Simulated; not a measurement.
# SnAuMn, r2SCANh: a self-consistent calculation at fixed positions

Program: an electronic-structure code (development build), plane waves with its own PAW datasets. The cell is a known structure type with other elements put in, at an estimated volume. It was generated, and needn't be a real material.

## Input

Lengths are in Å, energies in eV and positions fractional. Keys for the starting density, mixing and convergence are left out.

```yaml
crystal:
  lattice:
    - [0.0, 3.236027, 3.236027]
    - [3.236027, 0.0, 3.236027]
    - [3.236027, 3.236027, 0.0]
  atoms:
    - { symbol: Sn, position: [0.0, 0.0, 0.0] }
    - { symbol: Au, position: [0.5, 0.5, 0.5] }
    - { symbol: Mn, position: [0.25, 0.25, 0.25] }
kpoints:
  mp_grid: { grid: [3, 3, 3], shift: [0, 0, 0] }
magnetization:
  spin_polarized: false
scf:
  occupations: { method: gaussian, width: 0.2524 }
hamiltonian:
  pseudopotentials: { kind: paw }
  xc: r2scanh
basis:
  ecutwfc: 500
```

## Result

The hybrid ran on the mesh above. Its free energy and density were then corrected to a 5×5×5 mesh, by adding the change that an r2SCAN run showed between the two meshes.

- Free energy: -23100.5944 eV per cell, -7700.1981 eV per atom (its zero depends on the PAW datasets)
- Valence electrons: 48
- k-points at the start of the run: 4
- Spin: not polarised

Electrons near each atom are the smooth valence density's integral over a sphere (radii in Å: Sn 1.40, Au 1.40, Mn 1.40). The spheres may overlap, only waves up to 11 Å⁻¹ are summed, and the values aren't ionic charges.

| Atom | Electrons |
|---|---|
| Sn 1 | 12.16 |
| Au 2 | 17.76 |
| Mn 3 | 14.24 |

Long-wave Fourier components of the smooth valence density, as its integral over the cell times exp(-iG·r), in electrons:

| h k l | d, Å | Re | Im |
|---|---|---|---|
| 1 1 1 | 3.737 | -4.20 | 11.6 |
| 0 0 1 | 3.737 | -4.20 | -11.6 |
| 0 1 0 | 3.737 | -4.20 | -11.6 |
| 1 0 0 | 3.737 | -4.20 | -11.6 |
| 0 1 1 | 3.236 | 10.2 | 0.00 |
| 1 0 1 | 3.236 | 10.2 | 0.00 |
| 1 1 0 | 3.236 | 10.2 | 0.00 |
| 1 2 1 | 2.288 | 23.3 | 0.00 |
| 2 1 1 | 2.288 | 23.3 | 0.00 |
| 1 1 2 | 2.288 | 23.3 | 0.00 |
| 1 -1 0 | 2.288 | 23.3 | 0.00 |
| 0 1 -1 | 2.288 | 23.3 | 0.00 |
| 1 0 -1 | 2.288 | 23.3 | 0.00 |
| 0 2 1 | 1.951 | -1.73 | 7.29 |

This state isn't known to be the ground state.
